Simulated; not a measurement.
# TlCs2F6Bi, PBE with spin-orbit coupling: a self-consistent calculation at fixed positions

Program: an electronic-structure code (development build), plane waves with its own PAW datasets. The cell is strained, with displaced atoms. It was generated, and needn't be a real material.

## Input

Lengths are in Å, energies in eV and positions fractional. Keys for the starting density, mixing and convergence are left out.

```yaml
crystal:
  lattice:
    - [0.03345, 4.813137, 4.888244]
    - [4.931133, -0.049616, 4.97131]
    - [4.887382, 4.852452, -0.005865]
  atoms:
    - { symbol: Tl, position: [0.500195, 0.50397, 0.488248] }
    - { symbol: Cs, position: [0.254211, 0.242329, 0.243897] }
    - { symbol: Cs, position: [0.711785, 0.771436, 0.773418] }
    - { symbol: F, position: [0.770521, 0.252857, 0.221467] }
    - { symbol: F, position: [0.213385, 0.761602, 0.203627] }
    - { symbol: F, position: [0.230922, 0.755646, 0.78759] }
    - { symbol: F, position: [0.767605, 0.225852, 0.771636] }
    - { symbol: F, position: [0.203204, 0.224216, 0.773239] }
    - { symbol: F, position: [0.75069, 0.790211, 0.261144] }
    - { symbol: Bi, position: [0.02806, 0.979519, 0.000805] }
kpoints:
  mp_grid: { grid: [3, 3, 3], shift: [0.5, 0.0, 0.0] }
magnetization:
  noncollinear: true
  spin_orbit: true
scf:
  occupations: { method: fermi_dirac }
hamiltonian:
  pseudopotentials: { kind: paw_fr }
  xc: pbe
basis:
  ecutwfc: 420
```

## Result

- Free energy: -40124.4132 eV per cell, -4012.4413 eV per atom (its zero depends on the PAW datasets)
- Energy extrapolated to zero smearing: -40124.4132 eV per cell
- Valence electrons: 88
- k-points at the start of the run: 14
- Spin: spinor wavefunctions, with every site's spin moment under 0.01 μB

Electrons near each atom are the smooth valence density's integral over a sphere (radii in Å: Tl 1.40, Cs 1.40, F 0.96, Bi 1.40). The spheres may overlap, only waves up to 11 Å⁻¹ are summed, and the values aren't ionic charges.

| Atom | Electrons |
|---|---|
| Tl 1 | 11.15 |
| Cs 2 | 6.67 |
| Cs 3 | 6.68 |
| F 4 | 6.65 |
| F 5 | 6.79 |
| F 6 | 6.69 |
| F 7 | 6.66 |
| F 8 | 6.70 |
| F 9 | 6.66 |
| Bi 10 | 13.05 |

Long-wave Fourier components of the smooth valence density, as its integral over the cell times exp(-iG·r), in electrons:

| h k l | d, Å | Re | Im |
|---|---|---|---|
| 0 1 0 | 5.719 | 6.79 | 1.53 |
| 0 0 1 | 5.652 | 8.62 | -0.78 |
| 1 1 1 | 5.642 | 9.66 | -0.49 |
| 1 0 0 | 5.591 | 5.38 | -1.60 |
| 1 1 0 | 4.932 | 23.6 | -1.82 |
| 0 1 1 | 4.892 | 22.8 | 3.13 |
| 1 0 1 | 4.857 | 23.6 | -3.37 |
| 1 2 1 | 3.501 | 14.1 | 4.72 |
| 0 1 -1 | 3.492 | 13.6 | 0.16 |
| 1 -1 0 | 3.450 | 12.3 | 0.54 |
| 1 0 -1 | 3.446 | 13.4 | -4.22 |
| 1 1 2 | 3.443 | 14.2 | -2.82 |
| 2 1 1 | 3.429 | 15.0 | -5.32 |
| 1 2 0 | 2.996 | -5.88 | 0.77 |

This state isn't known to be the ground state.
